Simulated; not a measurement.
# Br4, PBE: a self-consistent calculation at fixed positions

Program: an electronic-structure code (development build), plane waves with its own PAW datasets. The cell is a known structure type with other elements put in, at an estimated volume. It was generated, and needn't be a real material.

## Input

Lengths are in Å, energies in eV and positions fractional. Keys for the starting density, mixing and convergence are left out.

```yaml
crystal:
  lattice:
    - [-4.136573, 0.0, 0.0]
    - [0.0, -5.065886, 0.0]
    - [2.068287, 0.0, 6.233192]
  atoms:
    - { symbol: Br, position: [0.11, 0.94, 0.22] }
    - { symbol: Br, position: [0.61, 0.56, 0.22] }
    - { symbol: Br, position: [0.89, 0.06, 0.78] }
    - { symbol: Br, position: [0.39, 0.44, 0.78] }
kpoints:
  mp_grid: { grid: [5, 4, 3], shift: [0.0, 0.5, 0.5] }
magnetization:
  spin_polarized: false
scf:
  occupations: { method: fermi_dirac }
  lower_state_search: "off"
hamiltonian:
  pseudopotentials: { kind: paw }
  xc: pbe
basis:
  ecutwfc: 420
```

## Result

- Free energy: -11129.9396 eV per cell, -2782.4849 eV per atom (its zero depends on the PAW datasets)
- Energy extrapolated to zero smearing: -11129.8291 eV per cell
- Valence electrons: 28
- k-points at the start of the run: 16
- Spin: not polarised

Electrons near each atom are the smooth valence density's integral over a sphere (radii in Å: Br 1.40). The spheres may overlap, only waves up to 11 Å⁻¹ are summed, and the values aren't ionic charges.

| Atom | Electrons |
|---|---|
| Br 1 | 5.83 |
| Br 2 | 5.83 |
| Br 3 | 5.83 |
| Br 4 | 5.83 |

Long-wave Fourier components of the smooth valence density, as its integral over the cell times exp(-iG·r), in electrons:

| h k l | d, Å | Re | Im |
|---|---|---|---|
| 0 0 1 | 6.233 | 4.20 | 0.00 |
| 0 1 1 | 3.931 | 5.84 | 0.00 |
| 0 1 -1 | 3.931 | -5.84 | 0.00 |
| 0 0 2 | 3.117 | -11.0 | 0.00 |
| 1 1 0 | 3.103 | 8.44 | 0.00 |
| 1 1 -1 | 3.103 | 8.44 | 0.00 |
| 1 -1 0 | 3.103 | 8.44 | 0.00 |
| 1 -1 -1 | 3.103 | 8.44 | 0.00 |
| 0 1 2 | 2.655 | 1.32 | 0.00 |
| 0 1 -2 | 2.655 | -1.32 | 0.00 |
| 1 1 1 | 2.537 | -3.39 | 0.00 |
| 1 1 -2 | 2.537 | -3.39 | 0.00 |
| 1 -1 1 | 2.537 | -3.39 | 0.00 |
| 1 -1 -2 | 2.537 | -3.39 | 0.00 |

This state isn't known to be the ground state.
